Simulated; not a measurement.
# NiSnF5S, a composed functional: a self-consistent calculation at fixed positions

Program: an electronic-structure code (development build), plane waves with its own PAW datasets. The cell is a crystal's, with a point defect. It was generated, and needn't be a real material.

## Input

Lengths are in Å, energies in eV and positions fractional. Keys for the starting density, mixing and convergence are left out.

```yaml
crystal:
  lattice:
    - [2.775129, 4.361836, -0.04474]
    - [-2.565113, 4.240583, 0.028034]
    - [-2.699921, 1.364518, 4.763053]
  atoms:
    - { symbol: Ni, position: [0.47258, 0.004523, 0.510626] }
    - { symbol: Sn, position: [0.047621, 0.985928, 0.023779] }
    - { symbol: F, position: [0.439714, 0.590095, 0.225368] }
    - { symbol: F, position: [0.007123, 0.204436, 0.23466] }
    - { symbol: F, position: [0.798278, 0.762034, 0.265748] }
    - { symbol: F, position: [0.580204, 0.448273, 0.715342] }
    - { symbol: S, position: [0.01166, 0.837766, 0.783489] }
    - { symbol: F, position: [0.230148, 0.206126, 0.756613] }
kpoints:
  mp_grid: { grid: [4, 5, 4], shift: [0.5, 0.5, 0.5] }
magnetization:
  spin_polarized: false
scf:
  occupations: { method: gaussian, width: 0.0294 }
  lower_state_search: "off"
hamiltonian:
  pseudopotentials: { kind: paw }
  xc:
    exchange: { pbe: { weight: 1.0, kappa: 0.709, mu: 0.1067 } }
    correlation: lda
basis:
  ecutwfc: 420
```

## Result

- Free energy: -16721.3011 eV per cell, -2090.1626 eV per atom (its zero depends on the PAW datasets)
- Energy extrapolated to zero smearing: -16721.2970 eV per cell
- Valence electrons: 73
- k-points at the start of the run: 40
- Spin: not polarised

Electrons near each atom are the smooth valence density's integral over a sphere (radii in Å: Ni 1.38, Sn 1.40, F 0.96, S 1.32). The spheres may overlap, only waves up to 11 Å⁻¹ are summed, and the values aren't ionic charges.

| Atom | Electrons |
|---|---|
| Ni 1 | 16.76 |
| Sn 2 | 13.62 |
| F 3 | 6.77 |
| F 4 | 6.72 |
| F 5 | 6.63 |
| F 6 | 6.62 |
| S 7 | 5.84 |
| F 8 | 6.71 |

Long-wave Fourier components of the smooth valence density, as its integral over the cell times exp(-iG·r), in electrons:

| h k l | d, Å | Re | Im |
|---|---|---|---|
| 0 0 1 | 4.728 | -4.34 | -2.72 |
| 1 0 0 | 4.370 | -3.72 | -5.58 |
| 0 1 1 | 4.263 | 4.31 | 2.08 |
| 1 1 0 | 4.116 | -0.78 | -9.40 |
| 1 0 -1 | 3.923 | 18.6 | 3.29 |
| 0 1 0 | 3.728 | 18.8 | -0.73 |
| 1 1 1 | 3.671 | 19.7 | -1.73 |
| 0 1 2 | 2.800 | 22.4 | 2.25 |
| 1 0 1 | 2.782 | 26.6 | -7.09 |
| 1 1 -1 | 2.739 | 23.3 | 1.96 |
| 1 -1 -1 | 2.667 | 5.20 | 3.33 |
| 2 1 0 | 2.575 | 5.92 | -0.33 |
| 1 2 1 | 2.476 | 10.7 | 1.69 |
| 1 0 -2 | 2.447 | -4.97 | -6.81 |

This state isn't known to be the ground state.
